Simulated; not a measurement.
# Mn2Sb2S4Sn2, a composed functional: a self-consistent calculation at fixed positions

Program: an electronic-structure code (development build), plane waves with its own PAW datasets. The cell is a known structure type with other elements put in, at an estimated volume. It was generated, and needn't be a real material.

## Input

Lengths are in Å, energies in eV and positions fractional. Keys for the starting density, mixing and convergence are left out.

```yaml
crystal:
  lattice:
    - [0.0, 3.764558, 0.0]
    - [6.192473, -1.882279, 0.0]
    - [0.163529, 0.0, -9.368666]
  atoms:
    - { symbol: Mn, position: [0.0, 0.0, 0.5] }
    - { symbol: Sb, position: [0.291, 0.582, 0.8094] }
    - { symbol: Sb, position: [0.709, 0.418, 0.1906] }
    - { symbol: S, position: [0.924, 0.848, 0.757] }
    - { symbol: S, position: [0.076, 0.152, 0.243] }
    - { symbol: Sn, position: [0.366, 0.732, 0.4299] }
    - { symbol: Sn, position: [0.634, 0.268, 0.5701] }
    - { symbol: S, position: [0.36, 0.72, 0.04884] }
    - { symbol: S, position: [0.64, 0.28, 0.95116] }
    - { symbol: Mn, position: [0.0, 0.0, 0.0] }
kpoints:
  mp_grid: { grid: [3, 2, 1], shift: [0, 0, 0] }
magnetization:
  spin_polarized: false
scf:
  occupations: { method: fermi_dirac }
hamiltonian:
  pseudopotentials: { kind: paw }
  xc: { preset: r2scan0, exx: 0.07 }
basis:
  ecutwfc: 500
```

## Result

The hybrid ran on the mesh above. Its free energy and density were then corrected to a 5×3×2 mesh, by adding the change that an r2SCAN run showed between the two meshes.

- Free energy: -36502.0350 eV per cell, -3650.2035 eV per atom (its zero depends on the PAW datasets)
- Valence electrons: 112
- k-points at the start of the run: 4
- Spin: not polarised

Electrons near each atom are the smooth valence density's integral over a sphere (radii in Å: Mn 1.40, Sb 1.40, S 1.32, Sn 1.40). The spheres may overlap, only waves up to 11 Å⁻¹ are summed, and the values aren't ionic charges.

| Atom | Electrons |
|---|---|
| Mn 1 | 14.53 |
| Sb 2 | 13.04 |
| Sb 3 | 13.04 |
| S 4 | 5.39 |
| S 5 | 5.39 |
| Sn 6 | 12.18 |
| Sn 7 | 12.18 |
| S 8 | 5.39 |
| S 9 | 5.39 |
| Mn 10 | 14.23 |

Long-wave Fourier components of the smooth valence density, as its integral over the cell times exp(-iG·r), in electrons:

| h k l | d, Å | Re | Im |
|---|---|---|---|
| 0 0 1 | 9.369 | -2.48 | 0.00 |
| 0 1 0 | 6.191 | 6.04 | 0.00 |
| 0 1 1 | 5.207 | -12.9 | 0.00 |
| 0 1 -1 | 5.125 | -0.64 | 0.00 |
| 0 0 2 | 4.684 | 20.8 | 0.00 |
| 0 1 2 | 3.767 | 12.0 | 0.00 |
| 0 1 -2 | 3.705 | 48.1 | 0.00 |
| 1 0 0 | 3.602 | 7.29 | 0.00 |
| 1 -1 0 | 3.602 | 7.28 | 0.00 |
| 1 0 1 | 3.368 | 12.7 | 0.00 |
| 1 -1 -1 | 3.368 | 12.7 | 0.00 |
| 1 0 -1 | 3.356 | -2.03 | 0.00 |
| 1 -1 1 | 3.356 | -2.03 | 0.00 |
| 0 0 3 | 3.123 | -17.9 | 0.00 |

This state isn't known to be the ground state.
